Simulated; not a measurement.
# Ba2YbReO6, RPBE: a self-consistent calculation at fixed positions

Program: an electronic-structure code (development build), plane waves with its own PAW datasets. The cell is a slab in vacuum. It was generated, and needn't be a real material.

## Input

Lengths are in Å, energies in eV and positions fractional. Keys for the starting density, mixing and convergence are left out.

```yaml
crystal:
  lattice:
    - [5.921926, 0.0, 0.0]
    - [2.949839, 5.156363, 0.0]
    - [0.0, 0.0, 15.847088]
  atoms:
    - { symbol: Ba, position: [0.415253, 0.355156, 0.112992] }
    - { symbol: Ba, position: [0.024339, 0.032175, 0.260247] }
    - { symbol: Yb, position: [0.720008, 0.71307, 0.18942], spin: 1.0 }
    - { symbol: Re, position: [0.021384, 0.048493, 0.037372], spin: 2.0 }
    - { symbol: O, position: [0.858093, 0.352082, 0.113633] }
    - { symbol: O, position: [0.392157, 0.869092, 0.116146] }
    - { symbol: O, position: [0.52926, 0.079275, 0.274509] }
    - { symbol: O, position: [0.040414, 0.514452, 0.272023] }
    - { symbol: O, position: [0.528128, 0.541431, 0.26845] }
    - { symbol: O, position: [0.883988, 0.862468, 0.114779] }
kpoints:
  mp_grid: { grid: [4, 4, 1], shift: [0.0, 0.0, 0.0] }
magnetization:
  spin_polarized: true
scf:
  occupations: { method: fermi_dirac }
hamiltonian:
  pseudopotentials: { kind: paw }
  xc: rpbe
basis:
  ecutwfc: 420
```

## Result

- Free energy: -40019.2005 eV per cell, -4001.9201 eV per atom (its zero depends on the PAW datasets)
- Energy extrapolated to zero smearing: -40019.0873 eV per cell
- Valence electrons: 95
- k-points at the start of the run: 10
- Spin: collinear
- Total spin moment of the cell: about 1.0 μB

Electrons near each atom are the smooth valence density's integral over a sphere (radii in Å: Ba 1.40, Yb 1.40, Re 1.40, O 0.95). The spheres may overlap, only waves up to 11 Å⁻¹ are summed, and the values aren't ionic charges. The spin moments are the program's own, from other spheres that don't overlap.

| Atom | Electrons | Spin moment, μB |
|---|---|---|
| Ba 1 | 7.37 | 0.02 |
| Ba 2 | 7.35 | 0.01 |
| Yb 3 | 22.58 | -0.78 |
| Re 4 | 13.34 | 1.57 |
| O 5 | 5.66 | 0.10 |
| O 6 | 5.60 | 0.05 |
| O 7 | 5.40 | -0.72 |
| O 8 | 5.44 | -0.65 |
| O 9 | 5.41 | -0.71 |
| O 10 | 5.69 | 0.06 |

Long-wave Fourier components of the smooth valence density, as the integral over the cell of the density times exp(-iG·r), in electrons:

| h k l | d, Å | Re | Im |
|---|---|---|---|
| 0 0 1 | 15.847 | 40.4 | -70.6 |
| 0 0 2 | 7.923 | -25.9 | -41.2 |
| 0 0 3 | 5.282 | -14.7 | 3.20 |
| 0 1 0 | 5.156 | 6.95 | 13.0 |
| 1 0 0 | 5.140 | 6.21 | 19.5 |
| 1 1 0 | 5.131 | -4.82 | -11.5 |
| 0 1 1 | 4.903 | 24.3 | 4.67 |
| 0 1 -1 | 4.903 | -5.34 | 1.81 |
| 1 0 1 | 4.889 | 26.9 | 8.62 |
| 1 0 -1 | 4.889 | -10.0 | 5.31 |
| 1 1 1 | 4.881 | -2.36 | 4.56 |
| 1 1 -1 | 4.881 | 12.4 | -19.8 |
| 0 1 2 | 4.322 | 23.8 | -17.8 |
| 0 1 -2 | 4.322 | 1.17 | -12.4 |

This state isn't known to be the ground state.
